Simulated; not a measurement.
# MnPd2, a composed functional: a self-consistent calculation at fixed positions

Program: an electronic-structure code (development build), plane waves with its own PAW datasets. The cell is a known structure type with other elements put in, at an estimated volume. It was generated, and needn't be a real material.

## Input

Lengths are in Å, energies in eV and positions fractional. Keys for the starting density, mixing and convergence are left out.

```yaml
crystal:
  lattice:
    - [0.0, 3.183314, 0.0]
    - [3.183314, 0.0, 0.0]
    - [1.591657, 1.591657, -4.066464]
  atoms:
    - { symbol: Mn, position: [0.0, 0.0, 0.0] }
    - { symbol: Pd, position: [0.35, 0.35, 0.3] }
    - { symbol: Pd, position: [0.65, 0.65, 0.7] }
kpoints:
  mp_grid: { grid: [6, 6, 5], shift: [0.5, 0.5, 0.5] }
magnetization:
  spin_polarized: false
scf:
  occupations: { method: fermi_dirac, width: 0.0892 }
  lower_state_search: "off"
hamiltonian:
  pseudopotentials: { kind: paw }
  xc: { exchange: { b88: 0.65, rpw86: 0.35 }, correlation: lda }
basis:
  ecutwfc: 420
```

## Result

- Free energy: -18040.5045 eV per cell, -6013.5015 eV per atom (its zero depends on the PAW datasets)
- Energy extrapolated to zero smearing: -18040.4214 eV per cell
- Valence electrons: 51
- k-points at the start of the run: 54
- Spin: not polarised

Electrons near each atom are the smooth valence density's integral over a sphere (radii in Å: Mn 1.40, Pd 1.40). The spheres may overlap, only waves up to 11 Å⁻¹ are summed, and the values aren't ionic charges.

| Atom | Electrons |
|---|---|
| Mn 1 | 14.70 |
| Pd 2 | 17.58 |
| Pd 3 | 17.58 |

Long-wave Fourier components of the smooth valence density, as the integral over the cell of the density times exp(-iG·r), in electrons:

| h k l | d, Å | Re | Im |
|---|---|---|---|
| 0 0 1 | 4.066 | 3.44 | 0.00 |
| 0 1 0 | 2.964 | -3.25 | 0.00 |
| 0 1 1 | 2.964 | -3.25 | 0.00 |
| 1 0 0 | 2.964 | -3.25 | 0.00 |
| 1 0 1 | 2.964 | -3.25 | 0.00 |
| 1 1 1 | 2.251 | 25.8 | 0.00 |
| 1 -1 0 | 2.251 | 25.8 | 0.00 |
| 0 1 2 | 2.064 | 22.5 | 0.00 |
| 0 1 -1 | 2.064 | 22.5 | 0.00 |
| 1 0 2 | 2.064 | 22.5 | 0.00 |
| 1 0 -1 | 2.064 | 22.5 | 0.00 |
| 0 0 2 | 2.033 | -4.76 | 0.00 |
| 1 1 0 | 1.969 | 2.91 | 0.00 |
| 1 1 2 | 1.969 | 2.91 | 0.00 |

This state isn't known to be the ground state. Spin polarisation was switched off, and a magnetic state may lie much lower.
